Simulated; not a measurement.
# CdOs3N, a composed functional: a self-consistent calculation at fixed positions

Program: an electronic-structure code (development build), plane waves with its own PAW datasets. The cell is a known structure type with other elements put in, at an estimated volume. It was generated, and needn't be a real material.

## Input

Lengths are in Å, energies in eV and positions fractional. Keys for the starting density, mixing and convergence are left out.

```yaml
crystal:
  lattice:
    - [4.018732, 0.0, 0.0]
    - [0.0, 4.018732, 0.0]
    - [0.0, 0.0, 4.018732]
  atoms:
    - { symbol: Cd, position: [0.0, 0.0, 0.0] }
    - { symbol: Os, position: [0.0, 0.5, 0.5] }
    - { symbol: Os, position: [0.5, 0.0, 0.5] }
    - { symbol: Os, position: [0.5, 0.5, 0.0] }
    - { symbol: "N", position: [0.5, 0.5, 0.5] }
kpoints:
  mp_grid: { grid: [5, 5, 5], shift: [0.5, 0.5, 0.5] }
magnetization:
  spin_polarized: false
scf:
  occupations: { method: cold, width: 0.0393 }
  lower_state_search: "off"
hamiltonian:
  pseudopotentials: { kind: paw }
  xc: { exchange: { slater: 0.49, b88: 0.51 }, correlation: pbesol }
basis:
  ecutwfc: 420
```

## Result

- Free energy: -42290.3954 eV per cell, -8458.0791 eV per atom (its zero depends on the PAW datasets)
- Energy extrapolated to zero smearing: -42290.3949 eV per cell
- Valence electrons: 73
- k-points at the start of the run: 10
- Spin: not polarised

Electrons near each atom are the smooth valence density's integral over a sphere (radii in Å: Cd 1.40, Os 1.40, N 1.02). The spheres may overlap, only waves up to 11 Å⁻¹ are summed, and the values aren't ionic charges.

| Atom | Electrons |
|---|---|
| Cd 1 | 19.17 |
| Os 2 | 15.26 |
| Os 3 | 15.26 |
| Os 4 | 15.26 |
| N 5 | 5.46 |

Long-wave Fourier components of the smooth valence density, as its integral over the cell times exp(-iG·r), in electrons:

| h k l | d, Å | Re | Im |
|---|---|---|---|
| 0 0 1 | 4.019 | 0.52 | 0.00 |
| 0 1 0 | 4.019 | 0.52 | 0.00 |
| 1 0 0 | 4.019 | 0.52 | 0.00 |
| 0 1 1 | 2.842 | 7.38 | 0.00 |
| 0 1 -1 | 2.842 | 7.38 | 0.00 |
| 1 0 1 | 2.842 | 7.38 | 0.00 |
| 1 0 -1 | 2.842 | 7.38 | 0.00 |
| 1 1 0 | 2.842 | 7.38 | 0.00 |
| 1 -1 0 | 2.842 | 7.38 | 0.00 |
| 1 1 1 | 2.320 | 28.0 | 0.00 |
| 1 1 -1 | 2.320 | 28.0 | 0.00 |
| 1 -1 1 | 2.320 | 28.0 | 0.00 |
| 1 -1 -1 | 2.320 | 28.0 | 0.00 |
| 0 0 2 | 2.009 | 26.8 | 0.00 |

This state isn't known to be the ground state.
